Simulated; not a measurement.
# ReO6MgSr2, PBE: a self-consistent calculation at fixed positions

Program: an electronic-structure code (development build), plane waves with its own PAW datasets. The cell is disordered. It was generated, and needn't be a real material.

## Input

Lengths are in Å, energies in eV and positions fractional. Keys for the starting density, mixing and convergence are left out.

```yaml
crystal:
  lattice:
    - [5.591219, -0.156102, -0.861096]
    - [0.441929, 4.924438, -0.909723]
    - [-0.385811, -0.40939, 4.736128]
  atoms:
    - { symbol: Re, position: [0.086269, 0.263229, 0.514988] }
    - { symbol: O, position: [0.481007, 0.163036, 0.563695] }
    - { symbol: O, position: [0.920365, 0.479937, 0.026794] }
    - { symbol: O, position: [0.905063, 0.68871, 0.528803] }
    - { symbol: O, position: [0.056325, 0.763362, 0.248432] }
    - { symbol: Mg, position: [0.70742, 0.95051, 0.271215] }
    - { symbol: O, position: [0.722275, 0.395891, 0.519727] }
    - { symbol: O, position: [0.639372, 0.439732, 0.830616] }
    - { symbol: Sr, position: [0.333717, 0.799364, 0.732514] }
    - { symbol: Sr, position: [0.368258, 0.391888, 0.133131] }
kpoints:
  mp_grid: { grid: [3, 4, 4], shift: [0.5, 0.0, 0.5] }
magnetization:
  spin_polarized: false
scf:
  occupations: { method: fermi_dirac }
  lower_state_search: "off"
hamiltonian:
  pseudopotentials: { kind: paw }
  xc: pbe
basis:
  ecutwfc: 420
```

## Result

- Free energy: -23266.3877 eV per cell, -2326.6388 eV per atom (its zero depends on the PAW datasets)
- Energy extrapolated to zero smearing: -23266.2685 eV per cell
- Valence electrons: 81
- k-points at the start of the run: 24
- Spin: not polarised

Electrons near each atom are the smooth valence density's integral over a sphere (radii in Å: Re 1.40, O 0.95, Mg 1.40, Sr 1.40). The spheres may overlap, only waves up to 11 Å⁻¹ are summed, and the values aren't ionic charges.

| Atom | Electrons |
|---|---|
| Re 1 | 13.61 |
| O 2 | 5.63 |
| O 3 | 5.48 |
| O 4 | 5.51 |
| O 5 | 5.57 |
| Mg 6 | 9.37 |
| O 7 | 5.62 |
| O 8 | 5.59 |
| Sr 9 | 8.38 |
| Sr 10 | 8.41 |

Long-wave Fourier components of the smooth valence density, as its integral over the cell times exp(-iG·r), in electrons:

| h k l | d, Å | Re | Im |
|---|---|---|---|
| 1 0 0 | 5.507 | 4.04 | 2.45 |
| 0 1 0 | 4.838 | -9.40 | -7.00 |
| 0 0 1 | 4.485 | -16.0 | -3.34 |
| 1 0 -1 | 3.911 | -11.2 | 5.52 |
| 0 1 -1 | 3.818 | -9.68 | 13.0 |
| 1 1 0 | 3.684 | -6.88 | 2.60 |
| 1 -1 0 | 3.587 | -2.59 | -5.83 |
| 1 1 -1 | 3.487 | -11.8 | -3.56 |
| 1 0 1 | 3.162 | -1.23 | -6.96 |
| 0 1 1 | 2.932 | -3.03 | 0.48 |
| 1 -1 1 | 2.876 | 6.93 | -4.90 |
| 2 0 0 | 2.754 | 1.62 | -2.12 |
| 1 -1 -1 | 2.732 | -7.94 | 5.11 |
| 2 0 -1 | 2.608 | 0.84 | 5.27 |

This state isn't known to be the ground state.
